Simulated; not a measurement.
# Ir2Ga2, r2SCAN: a self-consistent calculation at fixed positions

Program: an electronic-structure code (development build), plane waves with its own PAW datasets. The cell is strained, with displaced atoms. It was generated, and needn't be a real material.

## Input

Lengths are in Å, energies in eV and positions fractional. Keys for the starting density, mixing and convergence are left out.

```yaml
crystal:
  lattice:
    - [5.925422, 0.052503, -0.137107]
    - [0.026252, 3.184156, 0.056504]
    - [-0.068553, 0.056504, 2.886384]
  atoms:
    - { symbol: Ir, position: [0.26146, 0.473736, 0.524784] }
    - { symbol: Ir, position: [0.769462, 0.547854, 0.488926] }
    - { symbol: Ga, position: [0.992752, 0.966641, 0.032992] }
    - { symbol: Ga, position: [0.508712, 0.907214, 0.970807] }
kpoints:
  mp_grid: { grid: [3, 6, 6], shift: [0.5, 0.5, 0.0] }
magnetization:
  spin_polarized: false
scf:
  occupations: { method: fermi_dirac }
  lower_state_search: "off"
hamiltonian:
  pseudopotentials: { kind: paw }
  xc: r2scan
basis:
  ecutwfc: 500
```

## Result

- Free energy: -31478.9014 eV per cell, -7869.7254 eV per atom (its zero depends on the PAW datasets)
- Energy extrapolated to zero smearing: -31478.8828 eV per cell
- Valence electrons: 60
- k-points at the start of the run: 54
- Spin: not polarised

Electrons near each atom are the smooth valence density's integral over a sphere (radii in Å: Ir 1.40, Ga 1.40). The spheres may overlap, only waves up to 11 Å⁻¹ are summed, and the values aren't ionic charges.

| Atom | Electrons |
|---|---|
| Ir 1 | 16.24 |
| Ir 2 | 16.39 |
| Ga 3 | 12.69 |
| Ga 4 | 12.73 |

Long-wave Fourier components of the smooth valence density, as its integral over the cell times exp(-iG·r), in electrons:

| h k l | d, Å | Re | Im |
|---|---|---|---|
| 1 0 0 | 5.920 | 0.74 | 1.08 |
| 0 1 0 | 3.182 | -3.55 | 8.62 |
| 2 0 0 | 2.960 | -1.43 | 3.69 |
| 0 0 1 | 2.882 | -1.68 | 0.61 |
| 1 1 0 | 2.825 | -3.87 | -1.41 |
| 1 -1 0 | 2.781 | 5.48 | 3.67 |
| 1 0 -1 | 2.641 | -2.45 | 4.22 |
| 1 0 1 | 2.545 | 1.44 | -2.63 |
| 2 1 0 | 2.188 | 25.9 | 2.28 |
| 0 1 1 | 2.178 | 25.7 | 3.69 |
| 2 -1 0 | 2.148 | 25.4 | -7.11 |
| 2 0 -1 | 2.116 | 26.1 | -1.84 |
| 0 1 -1 | 2.097 | 24.8 | 5.41 |
| 1 -1 -1 | 2.059 | 1.13 | 5.52 |

This state isn't known to be the ground state.
